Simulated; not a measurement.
# In2Co3Se2, r2SCAN: a self-consistent calculation at fixed positions

Program: an electronic-structure code (development build), plane waves with its own PAW datasets. The cell is a known structure type with other elements put in, then strained and with its atoms displaced. It was generated, and needn't be a real material.

## Input

Lengths are in Å, energies in eV and positions fractional. Keys for the starting density, mixing and convergence are left out.

```yaml
crystal:
  lattice:
    - [-0.104348, -3.101829, 4.406785]
    - [2.704398, -1.616516, -4.445869]
    - [2.840104, 1.613315, 4.312283]
  atoms:
    - { symbol: In, position: [0.014703, 0.010372, 0.930138] }
    - { symbol: Co, position: [0.961908, 0.484958, 0.495452] }
    - { symbol: Co, position: [0.504862, 0.006503, 0.453122] }
    - { symbol: Co, position: [0.997383, 0.997434, 0.512375] }
    - { symbol: Se, position: [0.761544, 0.304897, 0.809738] }
    - { symbol: Se, position: [0.270328, 0.717203, 0.183115] }
    - { symbol: In, position: [0.431548, 0.402829, 0.44409] }
kpoints:
  mp_grid: { grid: [4, 4, 4], shift: [0.0, 0.5, 0.0] }
magnetization:
  spin_polarized: false
scf:
  occupations: { method: fermi_dirac, width: 0.0245 }
  lower_state_search: "off"
hamiltonian:
  pseudopotentials: { kind: paw }
  xc: r2scan
basis:
  ecutwfc: 500
```

## Result

- Free energy: -37571.9909 eV per cell, -5367.4273 eV per atom (its zero depends on the PAW datasets)
- Energy extrapolated to zero smearing: -37571.9866 eV per cell
- Valence electrons: 109
- k-points at the start of the run: 32
- Spin: not polarised

Electrons near each atom are the smooth valence density's integral over a sphere (radii in Å: In 1.40, Co 1.39, Se 1.40). The spheres may overlap, only waves up to 11 Å⁻¹ are summed, and the values aren't ionic charges.

| Atom | Electrons |
|---|---|
| In 1 | 11.58 |
| Co 2 | 17.69 |
| Co 3 | 17.57 |
| Co 4 | 17.52 |
| Se 5 | 15.86 |
| Se 6 | 16.00 |
| In 7 | 11.66 |

Long-wave Fourier components of the smooth valence density, as its integral over the cell times exp(-iG·r), in electrons:

| h k l | d, Å | Re | Im |
|---|---|---|---|
| 0 0 1 | 4.531 | -33.8 | -2.51 |
| 0 1 0 | 4.460 | 9.42 | -7.55 |
| 1 0 0 | 4.434 | 14.4 | -0.73 |
| 1 -1 1 | 4.387 | 10.6 | 10.4 |
| 1 -1 0 | 3.939 | -19.7 | -3.39 |
| 0 1 -1 | 3.842 | -21.1 | 4.49 |
| 1 0 1 | 3.790 | -22.1 | 12.0 |
| 1 0 -1 | 2.778 | 19.2 | -12.8 |
| 0 1 1 | 2.771 | 14.8 | 6.84 |
| 1 -2 1 | 2.723 | 19.6 | 5.76 |
| 1 -1 2 | 2.703 | 18.5 | -2.28 |
| 1 1 0 | 2.693 | 18.2 | -1.28 |
| 2 -1 1 | 2.693 | 19.7 | 6.07 |
| 1 -1 -1 | 2.394 | -1.23 | -1.69 |

This state isn't known to be the ground state.
